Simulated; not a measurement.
# Rh4Tb2Ge4, PBE: a self-consistent calculation at fixed positions

Program: an electronic-structure code (development build), plane waves with its own PAW datasets. The cell is strained, with displaced atoms. It was generated, and needn't be a real material.

## Input

Lengths are in Å, energies in eV and positions fractional. Keys for the starting density, mixing and convergence are left out.

```yaml
crystal:
  lattice:
    - [-2.139804, 2.15861, 5.392565]
    - [4.130007, 0.011029, -0.064158]
    - [0.022058, 8.197541, 0.183316]
  atoms:
    - { symbol: Rh, position: [0.510325, 0.270564, 0.622773] }
    - { symbol: Rh, position: [0.515397, 0.295967, 0.127028] }
    - { symbol: Rh, position: [0.511584, 0.780589, 0.874258] }
    - { symbol: Rh, position: [0.503572, 0.735711, 0.38593] }
    - { symbol: Tb, position: [0.962447, 0.962947, 0.023066] }
    - { symbol: Tb, position: [0.013938, 0.009326, 0.510462] }
    - { symbol: Ge, position: [0.776978, 0.426076, 0.300292] }
    - { symbol: Ge, position: [0.751909, 0.359718, 0.827178] }
    - { symbol: Ge, position: [0.252681, 0.638977, 0.202334] }
    - { symbol: Ge, position: [0.228146, 0.617488, 0.691227] }
kpoints:
  mp_grid: { grid: [4, 5, 3], shift: [0.5, 0.5, 0.5] }
magnetization:
  spin_polarized: false
scf:
  occupations: { method: fermi_dirac }
  lower_state_search: "off"
hamiltonian:
  pseudopotentials: { kind: paw }
  xc: pbe
basis:
  ecutwfc: 420
```

## Result

- Free energy: -62676.4723 eV per cell, -6267.6472 eV per atom (its zero depends on the PAW datasets)
- Energy extrapolated to zero smearing: -62675.5970 eV per cell
- Valence electrons: 162
- k-points at the start of the run: 30
- Spin: not polarised

Electrons near each atom are the smooth valence density's integral over a sphere (radii in Å: Rh 1.40, Tb 1.40, Ge 1.40). The spheres may overlap, only waves up to 11 Å⁻¹ are summed, and the values aren't ionic charges.

| Atom | Electrons |
|---|---|
| Rh 1 | 16.35 |
| Rh 2 | 16.51 |
| Rh 3 | 16.43 |
| Rh 4 | 16.46 |
| Tb 5 | 16.91 |
| Tb 6 | 16.88 |
| Ge 7 | 13.39 |
| Ge 8 | 13.55 |
| Ge 9 | 13.30 |
| Ge 10 | 13.30 |

Long-wave Fourier components of the smooth valence density, as the integral over the cell of the density times exp(-iG·r), in electrons:

| h k l | d, Å | Re | Im |
|---|---|---|---|
| 0 0 1 | 7.532 | -0.07 | -1.96 |
| 1 0 1 | 5.477 | 0.02 | 6.84 |
| 1 0 0 | 5.309 | -23.4 | 6.01 |
| 1 -1 0 | 3.889 | -1.07 | -1.80 |
| 1 0 2 | 3.879 | -5.12 | -1.22 |
| 0 1 0 | 3.808 | -8.84 | 5.12 |
| 0 0 2 | 3.766 | -3.80 | -3.85 |
| 1 0 -1 | 3.704 | -1.22 | 8.93 |
| 1 -1 1 | 3.652 | -5.13 | -6.16 |
| 0 1 1 | 3.637 | 5.27 | 6.16 |
| 1 -1 -1 | 3.287 | 0.23 | 4.45 |
| 0 1 -1 | 3.202 | -2.39 | -3.80 |
| 0 1 2 | 2.917 | 18.9 | -1.09 |
| 1 -1 2 | 2.898 | 18.0 | -7.07 |

This state isn't known to be the ground state. Spin polarisation was switched off, and a magnetic state may lie much lower.
